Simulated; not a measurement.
# O6Ti2Co2, a composed functional: a self-consistent calculation at fixed positions

Program: an electronic-structure code (development build), plane waves with its own PAW datasets. The cell matches entry 1535275 of the Crystallography Open Database, at 0.978 times its volume per atom.

## Input

Lengths are in Å, energies in eV and positions fractional. Keys for the starting density, mixing and convergence are left out.

```yaml
crystal:
  lattice:
    - [5.44532919, 0.0, 0.0]
    - [3.13653344, 4.4512638, 0.0]
    - [3.13653344, 1.62686902, 4.14331386]
  atoms:
    - { symbol: O, position: [0.49, 0.87, 0.28] }
    - { symbol: O, position: [0.28, 0.49, 0.87] }
    - { symbol: O, position: [0.87, 0.28, 0.49] }
    - { symbol: O, position: [0.51, 0.13, 0.72] }
    - { symbol: O, position: [0.72, 0.51, 0.13] }
    - { symbol: O, position: [0.13, 0.72, 0.51] }
    - { symbol: Ti, position: [0.151, 0.151, 0.151] }
    - { symbol: Ti, position: [0.849, 0.849, 0.849] }
    - { symbol: Co, position: [0.35, 0.35, 0.35] }
    - { symbol: Co, position: [0.65, 0.65, 0.65] }
kpoints:
  mp_grid: { grid: [4, 4, 4], shift: [0.5, 0.5, 0.5] }
magnetization:
  spin_polarized: false
scf:
  occupations: { method: fermi_dirac }
  lower_state_search: "off"
hamiltonian:
  pseudopotentials: { kind: paw }
  xc: { exchange: { slater: 0.14, b88: 0.86 }, correlation: pbe }
basis:
  ecutwfc: 420
```

## Result

- Free energy: -18615.4579 eV per cell, -1861.5458 eV per atom (its zero depends on the PAW datasets)
- Energy extrapolated to zero smearing: -18615.2531 eV per cell
- Valence electrons: 94
- k-points at the start of the run: 12
- Spin: not polarised

Electrons near each atom are the smooth valence density's integral over a sphere (radii in Å: O 0.95, Ti 1.40, Co 1.39). The spheres may overlap, only waves up to 11 Å⁻¹ are summed, and the values aren't ionic charges.

| Atom | Electrons |
|---|---|
| O 1 | 5.74 |
| O 2 | 5.74 |
| O 3 | 5.74 |
| O 4 | 5.74 |
| O 5 | 5.74 |
| O 6 | 5.74 |
| Ti 7 | 12.81 |
| Ti 8 | 12.81 |
| Co 9 | 16.38 |
| Co 10 | 16.38 |

Long-wave Fourier components of the smooth valence density, as its integral over the cell times exp(-iG·r), in electrons:

| h k l | d, Å | Re | Im |
|---|---|---|---|
| 1 1 1 | 4.612 | -10.3 | 0.00 |
| 1 0 0 | 4.143 | -11.6 | 0.00 |
| 0 1 0 | 4.143 | -11.6 | 0.00 |
| 0 0 1 | 4.143 | -11.6 | 0.00 |
| 1 0 1 | 3.678 | -13.2 | 0.00 |
| 0 1 1 | 3.678 | -13.2 | 0.00 |
| 1 1 0 | 3.678 | -13.2 | 0.00 |
| 2 1 1 | 2.706 | -25.1 | 0.00 |
| 1 2 1 | 2.706 | -25.1 | 0.00 |
| 1 1 2 | 2.706 | -25.1 | 0.00 |
| 0 1 -1 | 2.507 | 24.7 | 0.00 |
| 1 -1 0 | 2.507 | 24.7 | 0.00 |
| 1 0 -1 | 2.507 | 24.7 | 0.00 |
| 2 1 2 | 2.334 | 3.44 | 0.00 |

This state isn't known to be the ground state.
